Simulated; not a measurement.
# GdO4H4, PBE: a self-consistent calculation at fixed positions

Program: an electronic-structure code (development build), plane waves with its own PAW datasets. The system is an isolated atom, molecule or cluster in a periodic box.

## Input

Lengths are in Å, energies in eV and positions fractional. Keys for the starting density, mixing and convergence are left out.

```yaml
crystal:
  lattice:
    - [12.354696, 0.0, 0.0]
    - [0.0, 12.354696, 0.0]
    - [0.0, 0.0, 12.354696]
  atoms:
    - { symbol: Gd, position: [0.5, 0.5, 0.5], spin: 7 }
    - { symbol: O, position: [0.621096886, 0.621096886, 0.621096886] }
    - { symbol: H, position: [0.611177994, 0.611177994, 0.698414097] }
    - { symbol: O, position: [0.621096886, 0.378903114, 0.378903114] }
    - { symbol: H, position: [0.669335396, 0.330664604, 0.417900706] }
    - { symbol: O, position: [0.378903114, 0.621096886, 0.378903114] }
    - { symbol: H, position: [0.330664604, 0.669335396, 0.417900706] }
    - { symbol: O, position: [0.378903114, 0.378903114, 0.621096886] }
    - { symbol: H, position: [0.388822006, 0.388822006, 0.698414097] }
kpoints:
  mp_grid: { grid: [1, 1, 1], shift: [0.0, 0.0, 0.0] }
magnetization:
  spin_polarized: true
scf:
  occupations: { method: gaussian, width: 0.0223 }
hamiltonian:
  pseudopotentials: { kind: paw }
  xc: pbe
basis:
  ecutwfc: 420
```

## Result

- Free energy: -11663.6111 eV per cell, -1295.9568 eV per atom (its zero depends on the PAW datasets)
- Energy extrapolated to zero smearing: -11663.6111 eV per cell
- Valence electrons: 46
- k-points at the start of the run: 1
- Spin: collinear
- Total spin moment of the cell: about 6.0 μB

Electrons near each atom are the smooth valence density's integral over a sphere (radii in Å: Gd 1.40, O 0.95, H 0.66). The spheres may overlap, only waves up to 11 Å⁻¹ are summed, and the values aren't ionic charges. The spin moments are the program's own, from other spheres that don't overlap.

| Atom | Electrons | Spin moment, μB |
|---|---|---|
| Gd 1 | 15.36 | 6.89 |
| O 2 | 5.67 | -0.08 |
| H 3 | 1.04 | 0.00 |
| O 4 | 5.66 | -0.09 |
| H 5 | 1.04 | 0.00 |
| O 6 | 5.66 | -0.09 |
| H 7 | 1.04 | 0.00 |
| O 8 | 5.67 | -0.08 |
| H 9 | 1.04 | 0.00 |

Long-wave Fourier components of the smooth valence density, as its integral over the cell times exp(-iG·r), in electrons:

| h k l | d, Å | Re | Im |
|---|---|---|---|
| 0 0 1 | 12.355 | -36.5 | 0.72 |
| 0 1 0 | 12.355 | -36.6 | 0.00 |
| 1 0 0 | 12.355 | -36.6 | 0.00 |
| 0 1 1 | 8.736 | 29.8 | -0.73 |
| 0 1 -1 | 8.736 | 29.8 | 0.73 |
| 1 0 1 | 8.736 | 29.8 | -0.73 |
| 1 0 -1 | 8.736 | 29.8 | 0.73 |
| 1 1 0 | 8.736 | 30.4 | 0.00 |
| 1 -1 0 | 8.736 | 29.5 | 0.00 |
| 1 1 1 | 7.133 | -25.7 | -8.44 |
| 1 1 -1 | 7.133 | -25.7 | 8.44 |
| 1 -1 1 | 7.133 | -24.4 | 9.74 |
| 1 -1 -1 | 7.133 | -24.4 | -9.74 |
| 0 0 2 | 6.177 | 15.5 | 0.10 |

This state isn't known to be the ground state.
